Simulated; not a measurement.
# V2O8Dy2, a composed functional: a self-consistent calculation at fixed positions

Program: an electronic-structure code (development build), plane waves with its own PAW datasets. The cell is a known structure type with other elements put in, at an estimated volume. It was generated, and needn't be a real material.

## Input

Lengths are in Å, energies in eV and positions fractional. Keys for the starting density, mixing and convergence are left out.

```yaml
crystal:
  lattice:
    - [-3.582344, 3.582344, 3.172934]
    - [3.582344, -3.582344, 3.172934]
    - [3.582344, 3.582344, -3.172934]
  atoms:
    - { symbol: V, position: [0.5, 0.5, 0.0] }
    - { symbol: V, position: [0.25, 0.75, 0.5] }
    - { symbol: O, position: [0.54, 0.35, 0.19] }
    - { symbol: O, position: [0.1, 0.41, 0.31] }
    - { symbol: O, position: [0.16, 0.35, 0.81] }
    - { symbol: O, position: [0.1, 0.79, 0.69] }
    - { symbol: O, position: [0.21, 0.9, 0.31] }
    - { symbol: O, position: [0.65, 0.46, 0.81] }
    - { symbol: O, position: [0.59, 0.9, 0.69] }
    - { symbol: O, position: [0.65, 0.84, 0.19] }
    - { symbol: Dy, position: [0.0, 0.0, 0.0] }
    - { symbol: Dy, position: [0.75, 0.25, 0.5] }
kpoints:
  mp_grid: { grid: [4, 4, 4], shift: [0.0, 0.0, 0.0] }
magnetization:
  spin_polarized: false
scf:
  occupations: { method: gaussian, width: 0.053 }
  lower_state_search: "off"
hamiltonian:
  pseudopotentials: { kind: paw }
  xc: { exchange: slater, correlation: none }
basis:
  ecutwfc: 420
```

## Result

- Free energy: -30361.2449 eV per cell, -2530.1037 eV per atom (its zero depends on the PAW datasets)
- Energy extrapolated to zero smearing: -30361.1511 eV per cell
- Valence electrons: 114
- k-points at the start of the run: 13
- Spin: not polarised

Electrons near each atom are the smooth valence density's integral over a sphere (radii in Å: V 1.40, O 0.95, Dy 1.40). The spheres may overlap, only waves up to 11 Å⁻¹ are summed, and the values aren't ionic charges.

| Atom | Electrons |
|---|---|
| V 1 | 15.63 |
| V 2 | 15.63 |
| O 3 | 5.70 |
| O 4 | 5.70 |
| O 5 | 5.70 |
| O 6 | 5.70 |
| O 7 | 5.70 |
| O 8 | 5.70 |
| O 9 | 5.70 |
| O 10 | 5.70 |
| Dy 11 | 17.80 |
| Dy 12 | 17.80 |

Long-wave Fourier components of the smooth valence density, as its integral over the cell times exp(-iG·r), in electrons:

| h k l | d, Å | Re | Im |
|---|---|---|---|
| 0 1 0 | 4.750 | 2.40 | -2.40 |
| 0 1 -1 | 4.750 | 2.40 | 2.40 |
| 1 0 0 | 4.750 | 2.40 | 2.40 |
| 1 0 -1 | 4.750 | 2.40 | -2.40 |
| 1 -1 1 | 3.582 | 51.4 | 0.00 |
| 1 -1 -1 | 3.582 | 51.4 | 0.00 |
| 0 1 1 | 2.860 | -1.58 | -1.58 |
| 0 1 -2 | 2.860 | -1.58 | 1.58 |
| 1 0 1 | 2.860 | -1.58 | 1.58 |
| 1 0 -2 | 2.860 | -1.58 | -1.58 |
| 1 -2 0 | 2.860 | -1.58 | 1.58 |
| 1 -2 1 | 2.860 | -1.58 | -1.58 |
| 2 -1 0 | 2.860 | -1.58 | 1.58 |
| 2 -1 -1 | 2.860 | -1.58 | -1.58 |

This state isn't known to be the ground state.
